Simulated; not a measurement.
# SrO6GeBr, PBE: a self-consistent calculation at fixed positions

Program: an electronic-structure code (development build), plane waves with its own PAW datasets. The cell is a known structure type with other elements put in, at an estimated volume. It was generated, and needn't be a real material.

## Input

Lengths are in Å, energies in eV and positions fractional. Keys for the starting density, mixing and convergence are left out.

```yaml
crystal:
  lattice:
    - [2.560994, 4.435771, 0.0]
    - [-2.560994, 4.435771, 0.0]
    - [0.0, 0.0, 5.464029]
  atoms:
    - { symbol: Sr, position: [0.0, 0.0, 0.0] }
    - { symbol: O, position: [0.38, 0.625, 0.3111] }
    - { symbol: O, position: [0.995, 0.38, 0.3111] }
    - { symbol: O, position: [0.625, 0.995, 0.3111] }
    - { symbol: O, position: [0.995, 0.625, 0.6889] }
    - { symbol: O, position: [0.625, 0.38, 0.6889] }
    - { symbol: O, position: [0.38, 0.995, 0.6889] }
    - { symbol: Ge, position: [0.6667, 0.6666, 0.5] }
    - { symbol: Br, position: [0.3333, 0.3334, 0.5] }
kpoints:
  mp_grid: { grid: [4, 4, 4], shift: [0.0, 0.0, 0.5] }
magnetization:
  spin_polarized: false
scf:
  occupations: { method: methfessel_paxton, width: 0.2751 }
  lower_state_search: "off"
hamiltonian:
  pseudopotentials: { kind: paw }
  xc: pbe
basis:
  ecutwfc: 420
```

## Result

- Free energy: -14021.2269 eV per cell, -1557.9141 eV per atom (its zero depends on the PAW datasets)
- Energy extrapolated to zero smearing: -14021.2102 eV per cell
- Valence electrons: 67
- k-points at the start of the run: 20
- Spin: not polarised

Electrons near each atom are the smooth valence density's integral over a sphere (radii in Å: Sr 1.40, O 0.95, Ge 1.40, Br 1.40). The spheres may overlap, only waves up to 11 Å⁻¹ are summed, and the values aren't ionic charges.

| Atom | Electrons |
|---|---|
| Sr 1 | 8.00 |
| O 2 | 5.68 |
| O 3 | 5.68 |
| O 4 | 5.68 |
| O 5 | 5.68 |
| O 6 | 5.68 |
| O 7 | 5.68 |
| Ge 8 | 14.53 |
| Br 9 | 7.16 |

Long-wave Fourier components of the smooth valence density, as its integral over the cell times exp(-iG·r), in electrons:

| h k l | d, Å | Re | Im |
|---|---|---|---|
| 0 0 1 | 5.464 | -21.9 | 0.00 |
| 0 1 0 | 4.436 | -5.66 | 6.71 |
| 1 0 0 | 4.436 | -5.65 | 6.71 |
| 1 1 0 | 4.436 | -5.65 | -6.71 |
| 0 1 1 | 3.444 | 13.5 | -6.37 |
| 0 1 -1 | 3.444 | 13.5 | -6.37 |
| 1 0 1 | 3.444 | 13.5 | -6.37 |
| 1 0 -1 | 3.444 | 13.5 | -6.37 |
| 1 1 1 | 3.444 | 13.5 | 6.37 |
| 1 1 -1 | 3.444 | 13.5 | 6.37 |
| 0 0 2 | 2.732 | -2.88 | 0.00 |
| 1 2 0 | 2.561 | 2.99 | 0.00 |
| 1 -1 0 | 2.561 | 2.99 | 0.00 |
| 2 1 0 | 2.561 | 2.99 | 0.00 |

This state isn't known to be the ground state.
